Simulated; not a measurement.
# HgCu2I4, PBE: a self-consistent calculation at fixed positions

Program: an electronic-structure code (development build), plane waves with its own PAW datasets. The cell is strained, with displaced atoms. It was generated, and needn't be a real material.

## Input

Lengths are in Å, energies in eV and positions fractional. Keys for the starting density, mixing and convergence are left out.

```yaml
crystal:
  lattice:
    - [6.146771, -0.130387, -0.061454]
    - [-0.130387, 6.044731, 0.056808]
    - [-0.06201, 0.057322, 6.202544]
  atoms:
    - { symbol: Hg, position: [0.996015, 0.996085, 0.00574] }
    - { symbol: Cu, position: [0.997373, 0.513716, 0.506255], spin: 1, spin_axis: [-0.39195, -0.01983, 0.91977] }
    - { symbol: Cu, position: [0.502972, 0.004724, 0.507361], spin: 1, spin_axis: [0.79594, -0.19878, 0.57181] }
    - { symbol: I, position: [0.251947, 0.258835, 0.272576] }
    - { symbol: I, position: [0.245887, 0.749518, 0.730716] }
    - { symbol: I, position: [0.74227, 0.740949, 0.264245] }
    - { symbol: I, position: [0.756468, 0.261162, 0.717794] }
kpoints:
  mp_grid: { grid: [3, 3, 3], shift: [0.5, 0.0, 0.5] }
magnetization:
  noncollinear: true
  spin_orbit: false
scf:
  occupations: { method: fermi_dirac }
hamiltonian:
  pseudopotentials: { kind: paw }
  xc: pbe
basis:
  ecutwfc: 420
```

## Result

- Free energy: -57116.6209 eV per cell, -8159.5173 eV per atom (its zero depends on the PAW datasets)
- Energy extrapolated to zero smearing: -57116.6200 eV per cell
- Valence electrons: 126
- k-points at the start of the run: 14
- Spin: spinor wavefunctions, with every site's spin moment under 0.01 μB

Electrons near each atom are the smooth valence density's integral over a sphere (radii in Å: Hg 1.40, Cu 1.40, I 1.40). The spheres may overlap, only waves up to 11 Å⁻¹ are summed, and the values aren't ionic charges.

| Atom | Electrons |
|---|---|
| Hg 1 | 18.63 |
| Cu 2 | 18.63 |
| Cu 3 | 18.49 |
| I 4 | 15.15 |
| I 5 | 15.17 |
| I 6 | 15.16 |
| I 7 | 15.19 |

Long-wave Fourier components of the smooth valence density, as the integral over the cell of the density times exp(-iG·r), in electrons:

| h k l | d, Å | Re | Im |
|---|---|---|---|
| 0 0 1 | 6.201 | -25.9 | 0.68 |
| 1 0 0 | 6.142 | 17.6 | 1.02 |
| 0 1 0 | 6.040 | 14.8 | 1.43 |
| 1 0 -1 | 4.407 | 15.3 | -1.51 |
| 1 -1 0 | 4.401 | -17.3 | -2.11 |
| 0 1 1 | 4.366 | 15.7 | 1.22 |
| 1 0 1 | 4.322 | 15.6 | 0.39 |
| 0 1 -1 | 4.288 | 15.9 | 1.09 |
| 1 1 0 | 4.218 | -17.3 | 1.19 |
| 1 -1 -1 | 3.635 | 45.6 | 49.9 |
| 1 -1 1 | 3.544 | 47.2 | -45.5 |
| 1 1 -1 | 3.489 | 43.4 | -43.9 |
| 1 1 1 | 3.486 | 44.2 | 42.0 |
| 0 0 2 | 3.100 | 2.44 | -5.33 |

This state isn't known to be the ground state.
